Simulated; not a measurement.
# TeAg2Re3S6, a composed functional: a self-consistent calculation at fixed positions

Program: an electronic-structure code (development build), plane waves with its own PAW datasets. The cell is a known structure type with other elements put in, then strained and with its atoms displaced. It was generated, and needn't be a real material.

## Input

Lengths are in Å, energies in eV and positions fractional. Keys for the starting density, mixing and convergence are left out.

```yaml
crystal:
  lattice:
    - [2.792222, 4.849612, 0.012043]
    - [-2.868423, 4.893607, -0.024451]
    - [0.052914, -0.010387, 8.27069]
  atoms:
    - { symbol: Te, position: [0.015221, 0.973013, 0.001471] }
    - { symbol: Ag, position: [0.341265, 0.330111, 0.943336] }
    - { symbol: Ag, position: [0.677026, 0.673368, 0.9794] }
    - { symbol: Re, position: [0.328695, 0.633184, 0.484616] }
    - { symbol: Re, position: [0.667522, 0.942121, 0.495582] }
    - { symbol: Re, position: [0.94782, 0.365994, 0.510933] }
    - { symbol: S, position: [0.662475, 0.680233, 0.302257] }
    - { symbol: S, position: [0.720544, 0.659067, 0.674329] }
    - { symbol: S, position: [0.309004, 0.332282, 0.297276] }
    - { symbol: S, position: [0.331286, 0.26022, 0.676906] }
    - { symbol: S, position: [0.007875, 0.95665, 0.312205] }
    - { symbol: S, position: [0.935414, 0.970744, 0.675571] }
kpoints:
  mp_grid: { grid: [4, 4, 2], shift: [0.0, 0.0, 0.0] }
magnetization:
  spin_polarized: false
scf:
  occupations: { method: fermi_dirac }
  lower_state_search: "off"
hamiltonian:
  pseudopotentials: { kind: paw }
  xc: { exchange: r2scan, correlation: pbe }
basis:
  ecutwfc: 500
```

## Result

- Free energy: -60270.5603 eV per cell, -5022.5467 eV per atom (its zero depends on the PAW datasets)
- Energy extrapolated to zero smearing: -60270.4405 eV per cell
- Valence electrons: 135
- k-points at the start of the run: 20
- Spin: not polarised

Electrons near each atom are the smooth valence density's integral over a sphere (radii in Å: Te 1.40, Ag 1.40, Re 1.40, S 1.32). The spheres may overlap, only waves up to 11 Å⁻¹ are summed, and the values aren't ionic charges.

| Atom | Electrons |
|---|---|
| Te 1 | 14.01 |
| Ag 2 | 18.03 |
| Ag 3 | 17.92 |
| Re 4 | 13.60 |
| Re 5 | 14.41 |
| Re 6 | 14.03 |
| S 7 | 5.68 |
| S 8 | 6.31 |
| S 9 | 5.42 |
| S 10 | 5.71 |
| S 11 | 5.55 |
| S 12 | 5.66 |

Long-wave Fourier components of the smooth valence density, as its integral over the cell times exp(-iG·r), in electrons:

| h k l | d, Å | Re | Im |
|---|---|---|---|
| 0 0 1 | 8.270 | -4.43 | 6.81 |
| 0 1 0 | 4.927 | -5.55 | 7.87 |
| 1 1 0 | 4.871 | -10.8 | 4.04 |
| 1 0 0 | 4.861 | -1.87 | 4.95 |
| 0 1 -1 | 4.256 | -4.21 | 0.84 |
| 0 1 1 | 4.210 | 6.46 | -3.92 |
| 1 0 1 | 4.209 | -3.72 | -5.83 |
| 1 1 -1 | 4.202 | 2.28 | 7.50 |
| 1 1 1 | 4.193 | -3.25 | -5.62 |
| 1 0 -1 | 4.173 | -2.76 | -1.89 |
| 0 0 2 | 4.135 | 53.7 | 12.7 |
| 0 1 -2 | 3.187 | -6.35 | 13.1 |
| 1 0 2 | 3.165 | 5.27 | -3.91 |
| 1 1 -2 | 3.156 | 3.71 | 0.46 |

This state isn't known to be the ground state.
